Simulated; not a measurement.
# Zr4S10, PBE: a self-consistent calculation at fixed positions

Program: an electronic-structure code (development build), plane waves with its own PAW datasets. The cell is a known structure type with other elements put in, then strained and with its atoms displaced. It was generated, and needn't be a real material.

## Input

Lengths are in Å, energies in eV and positions fractional. Keys for the starting density, mixing and convergence are left out.

```yaml
crystal:
  lattice:
    - [5.188412, 0.003127, -0.005886]
    - [0.003127, 5.215979, -0.004827]
    - [-0.011498, -0.009429, 10.126707]
  atoms:
    - { symbol: Zr, position: [0.255769, 0.245613, 0.352788] }
    - { symbol: Zr, position: [0.256369, 0.232003, 0.851265] }
    - { symbol: Zr, position: [0.733066, 0.768073, 0.650316] }
    - { symbol: Zr, position: [0.757266, 0.743703, 0.150171] }
    - { symbol: S, position: [0.264489, 0.527143, 0.100064] }
    - { symbol: S, position: [0.985681, 0.255105, 0.610644] }
    - { symbol: S, position: [0.254805, 0.996392, 0.095588] }
    - { symbol: S, position: [0.517039, 0.239532, 0.597877] }
    - { symbol: S, position: [0.753206, 0.497614, 0.900379] }
    - { symbol: S, position: [0.493106, 0.74963, 0.395708] }
    - { symbol: S, position: [0.736479, 0.005672, 0.895684] }
    - { symbol: S, position: [0.003622, 0.755064, 0.394314] }
    - { symbol: S, position: [0.746769, 0.251689, 0.251797] }
    - { symbol: S, position: [0.255115, 0.738231, 0.747355] }
kpoints:
  mp_grid: { grid: [4, 4, 2], shift: [0.5, 0.0, 0.5] }
magnetization:
  spin_polarized: false
scf:
  occupations: { method: fermi_dirac }
  lower_state_search: "off"
hamiltonian:
  pseudopotentials: { kind: paw }
  xc: pbe
basis:
  ecutwfc: 420
```

## Result

- Free energy: -25770.5126 eV per cell, -1840.7509 eV per atom (its zero depends on the PAW datasets)
- Energy extrapolated to zero smearing: -25770.4473 eV per cell
- Valence electrons: 108
- k-points at the start of the run: 16
- Spin: not polarised

Electrons near each atom are the smooth valence density's integral over a sphere (radii in Å: Zr 1.40, S 1.32). The spheres may overlap, only waves up to 11 Å⁻¹ are summed, and the values aren't ionic charges.

| Atom | Electrons |
|---|---|
| Zr 1 | 9.67 |
| Zr 2 | 9.71 |
| Zr 3 | 9.72 |
| Zr 4 | 9.72 |
| S 5 | 5.24 |
| S 6 | 5.26 |
| S 7 | 5.26 |
| S 8 | 5.29 |
| S 9 | 5.23 |
| S 10 | 5.27 |
| S 11 | 5.27 |
| S 12 | 5.26 |
| S 13 | 5.31 |
| S 14 | 5.32 |

Long-wave Fourier components of the smooth valence density, as its integral over the cell times exp(-iG·r), in electrons:

| h k l | d, Å | Re | Im |
|---|---|---|---|
| 0 0 1 | 10.127 | 0.15 | 0.27 |
| 0 1 0 | 5.216 | 1.90 | 0.64 |
| 1 0 0 | 5.188 | -2.31 | 0.56 |
| 0 0 2 | 5.063 | -9.62 | 0.30 |
| 0 1 -1 | 4.641 | -2.92 | -0.94 |
| 0 1 1 | 4.633 | 1.84 | 2.12 |
| 1 0 -1 | 4.622 | 2.15 | 0.32 |
| 1 0 1 | 4.613 | -1.52 | -1.18 |
| 1 1 0 | 3.681 | -20.0 | -0.31 |
| 1 -1 0 | 3.676 | 18.9 | -0.33 |
| 0 1 -2 | 3.636 | -14.6 | -0.81 |
| 0 1 2 | 3.630 | 14.5 | 0.22 |
| 1 0 -2 | 3.628 | -14.8 | -0.54 |
| 1 0 2 | 3.620 | 14.2 | -0.67 |

This state isn't known to be the ground state.
